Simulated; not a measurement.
# SrSe, a composed functional: a self-consistent calculation at fixed positions

Program: an electronic-structure code (development build), plane waves with its own PAW datasets. The cell is a known structure type with other elements put in, at an estimated volume. It was generated, and needn't be a real material.

## Input

Lengths are in Å, energies in eV and positions fractional. Keys for the starting density, mixing and convergence are left out.

```yaml
crystal:
  lattice:
    - [0.0, 3.156504, 3.156504]
    - [3.156504, 0.0, 3.156504]
    - [3.156504, 3.156504, 0.0]
  atoms:
    - { symbol: Sr, position: [0.0, 0.0, 0.0] }
    - { symbol: Se, position: [0.5, 0.5, 0.5] }
kpoints:
  mp_grid: { grid: [3, 3, 3], shift: [0, 0, 0] }
magnetization:
  spin_polarized: false
scf:
  occupations: { method: methfessel_paxton, width: 0.0285 }
hamiltonian:
  pseudopotentials: { kind: paw }
  xc:
    exchange: hjs_pbesol
    correlation: pbesol
    exx: { coeff: 0.339, omega: 0.252 }
basis:
  ecutwfc: 420
```

## Result

The hybrid ran on the mesh above. Its free energy and density were then corrected to a 5×5×5 mesh, by adding the change that a PBEsol run showed between the two meshes.

- Free energy: -8963.2527 eV per cell, -4481.6263 eV per atom (its zero depends on the PAW datasets)
- Valence electrons: 26
- k-points at the start of the run: 4
- Spin: not polarised

Electrons near each atom are the smooth valence density's integral over a sphere (radii in Å: Sr 1.40, Se 1.40). The spheres may overlap, only waves up to 11 Å⁻¹ are summed, and the values aren't ionic charges.

| Atom | Electrons |
|---|---|
| Sr 1 | 8.04 |
| Se 2 | 15.10 |

Long-wave Fourier components of the smooth valence density, as its integral over the cell times exp(-iG·r), in electrons:

| h k l | d, Å | Re | Im |
|---|---|---|---|
| 0 1 0 | 3.645 | -6.67 | 0.00 |
| 1 0 0 | 3.645 | -6.67 | 0.00 |
| 0 0 1 | 3.645 | -6.67 | 0.00 |
| 1 1 1 | 3.645 | -6.67 | 0.00 |
| 1 1 0 | 3.156 | 16.2 | 0.00 |
| 0 1 1 | 3.156 | 16.2 | 0.00 |
| 1 0 1 | 3.156 | 16.2 | 0.00 |
| 1 -1 0 | 2.232 | 11.5 | 0.00 |
| 1 2 1 | 2.232 | 11.5 | 0.00 |
| 2 1 1 | 2.232 | 11.5 | 0.00 |
| 0 1 -1 | 2.232 | 11.5 | 0.00 |
| 1 0 -1 | 2.232 | 11.5 | 0.00 |
| 1 1 2 | 2.232 | 11.5 | 0.00 |
| 0 2 1 | 1.903 | -5.25 | 0.00 |

This state isn't known to be the ground state.
